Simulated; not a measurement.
# Cu4F8, r2SCAN +U: a self-consistent calculation at fixed positions

Program: an electronic-structure code (development build), plane waves with its own PAW datasets. The cell matches entry 9009094 of the Crystallography Open Database, at 1.018 times its volume per atom.

## Input

Lengths are in Å, energies in eV and positions fractional. Keys for the starting density, mixing and convergence are left out.

```yaml
crystal:
  lattice:
    - [4.61781457, 0.0, 0.0]
    - [0.0, 9.13502316, 0.0]
    - [-0.38795679, 0.0, 3.31751243]
  atoms:
    - { symbol: Cu, position: [0.0, 0.0, 0.0] }
    - { symbol: Cu, position: [0.0, 0.5, 0.0] }
    - { symbol: Cu, position: [0.5, 0.25, 0.5] }
    - { symbol: Cu, position: [0.5, 0.75, 0.5] }
    - { symbol: F, position: [0.3, 0.15, 0.044] }
    - { symbol: F, position: [0.3, 0.65, 0.044] }
    - { symbol: F, position: [0.2, 0.4, 0.456] }
    - { symbol: F, position: [0.2, 0.9, 0.456] }
    - { symbol: F, position: [0.7, 0.35, 0.956] }
    - { symbol: F, position: [0.7, 0.85, 0.956] }
    - { symbol: F, position: [0.8, 0.1, 0.544] }
    - { symbol: F, position: [0.8, 0.6, 0.544] }
kpoints:
  mp_grid: { grid: [4, 2, 5], shift: [0.5, 0.5, 0.5] }
magnetization:
  spin_polarized: true
scf:
  occupations: { method: fermi_dirac }
hamiltonian:
  pseudopotentials: { kind: paw }
  xc: r2scan
  hubbard: { projectors: atomic, sites: [{ species: Cu, l: d, u_eff: 4.12 }] }
basis:
  ecutwfc: 500
```

## Result

- Free energy: -32999.4801 eV per cell, -2749.9567 eV per atom (its zero depends on the PAW datasets)
- Energy extrapolated to zero smearing: -32999.4801 eV per cell
- Valence electrons: 132
- k-points at the start of the run: 20 (the crystal's symmetry wasn't imposed)
- Spin: collinear
- Total spin moment of the cell: about 0.0 μB

Electrons near each atom are the smooth valence density's integral over a sphere (radii in Å: Cu 1.40, F 0.96). The spheres may overlap, only waves up to 11 Å⁻¹ are summed, and the values aren't ionic charges. The spin moments are the program's own, from other spheres that don't overlap.

| Atom | Electrons | Spin moment, μB |
|---|---|---|
| Cu 1 | 18.73 | -0.80 |
| Cu 2 | 18.73 | -0.80 |
| Cu 3 | 18.73 | 0.80 |
| Cu 4 | 18.73 | 0.80 |
| F 5 | 6.75 | 0.00 |
| F 6 | 6.75 | 0.00 |
| F 7 | 6.75 | 0.00 |
| F 8 | 6.75 | 0.00 |
| F 9 | 6.75 | 0.00 |
| F 10 | 6.75 | 0.00 |
| F 11 | 6.75 | 0.00 |
| F 12 | 6.75 | 0.00 |

Long-wave Fourier components of the smooth valence density, as its integral over the cell times exp(-iG·r), in electrons:

| h k l | d, Å | Re | Im |
|---|---|---|---|
| 1 2 0 | 3.236 | 63.4 | 0.00 |
| 1 -2 0 | 3.236 | 63.4 | 0.00 |
| 1 0 -1 | 2.850 | 54.4 | 0.00 |
| 0 2 1 | 2.684 | 42.3 | 0.00 |
| 0 2 -1 | 2.684 | 42.3 | 0.00 |
| 1 0 1 | 2.551 | 31.1 | 0.00 |
| 1 2 -1 | 2.418 | -36.1 | 0.00 |
| 1 -2 -1 | 2.418 | 36.1 | 0.00 |
| 2 0 0 | 2.293 | 20.6 | 0.00 |
| 0 4 0 | 2.284 | 20.6 | 0.00 |
| 1 2 1 | 2.227 | -28.2 | 0.00 |
| 1 -2 1 | 2.227 | 28.2 | 0.00 |
| 2 2 0 | 2.050 | 18.5 | 0.00 |
| 2 -2 0 | 2.050 | -18.5 | 0.00 |

This state isn't known to be the ground state.
